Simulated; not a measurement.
# O4PbBa2, r2SCAN: a self-consistent calculation at fixed positions

Program: an electronic-structure code (development build), plane waves with its own PAW datasets. The cell is strained, with displaced atoms. It was generated, and needn't be a real material.

## Input

Lengths are in Å, energies in eV and positions fractional. Keys for the starting density, mixing and convergence are left out.

```yaml
crystal:
  lattice:
    - [-0.007953, 4.236451, 0.004531]
    - [4.24621, -0.007953, 0.004434]
    - [2.112302, 2.107274, -6.525939]
  atoms:
    - { symbol: O, position: [0.483983, 0.002995, 0.008577] }
    - { symbol: O, position: [0.982401, 0.472734, 0.010257] }
    - { symbol: Pb, position: [0.022927, 0.985656, 0.987737] }
    - { symbol: Ba, position: [0.318383, 0.347231, 0.304908] }
    - { symbol: Ba, position: [0.627182, 0.624847, 0.720684] }
    - { symbol: O, position: [0.16404, 0.182558, 0.676276] }
    - { symbol: O, position: [0.862619, 0.846297, 0.314254] }
kpoints:
  mp_grid: { grid: [5, 5, 3], shift: [0.5, 0.0, 0.5] }
magnetization:
  spin_polarized: false
scf:
  occupations: { method: fermi_dirac }
  lower_state_search: "off"
hamiltonian:
  pseudopotentials: { kind: paw }
  xc: r2scan
basis:
  ecutwfc: 500
```

## Result

- Free energy: -26128.5976 eV per cell, -3732.6568 eV per atom (its zero depends on the PAW datasets)
- Energy extrapolated to zero smearing: -26128.5976 eV per cell
- Valence electrons: 58
- k-points at the start of the run: 38
- Spin: not polarised

Electrons near each atom are the smooth valence density's integral over a sphere (radii in Å: O 0.95, Pb 1.40, Ba 1.40). The spheres may overlap, only waves up to 11 Å⁻¹ are summed, and the values aren't ionic charges.

| Atom | Electrons |
|---|---|
| O 1 | 5.76 |
| O 2 | 5.74 |
| Pb 3 | 12.49 |
| Ba 4 | 7.41 |
| Ba 5 | 7.39 |
| O 6 | 5.70 |
| O 7 | 5.64 |

Long-wave Fourier components of the smooth valence density, as the integral over the cell of the density times exp(-iG·r), in electrons:

| h k l | d, Å | Re | Im |
|---|---|---|---|
| 0 0 1 | 6.530 | 14.5 | 0.32 |
| 0 1 0 | 4.041 | 7.87 | -1.21 |
| 0 1 1 | 4.036 | 9.44 | 0.20 |
| 1 0 0 | 4.032 | 9.60 | -2.83 |
| 1 0 1 | 4.027 | 7.77 | -1.53 |
| 0 0 2 | 3.265 | 4.38 | 0.91 |
| 0 1 -1 | 3.043 | 4.76 | 1.35 |
| 1 0 -1 | 3.039 | 4.70 | 1.11 |
| 0 1 2 | 3.037 | 4.74 | 0.87 |
| 1 0 2 | 3.033 | 4.60 | 0.34 |
| 1 -1 0 | 3.005 | 14.1 | -1.37 |
| 1 1 1 | 2.993 | 14.2 | -1.03 |
| 1 -1 -1 | 2.730 | -6.85 | -3.10 |
| 1 -1 1 | 2.730 | -7.30 | -0.97 |

This state isn't known to be the ground state.
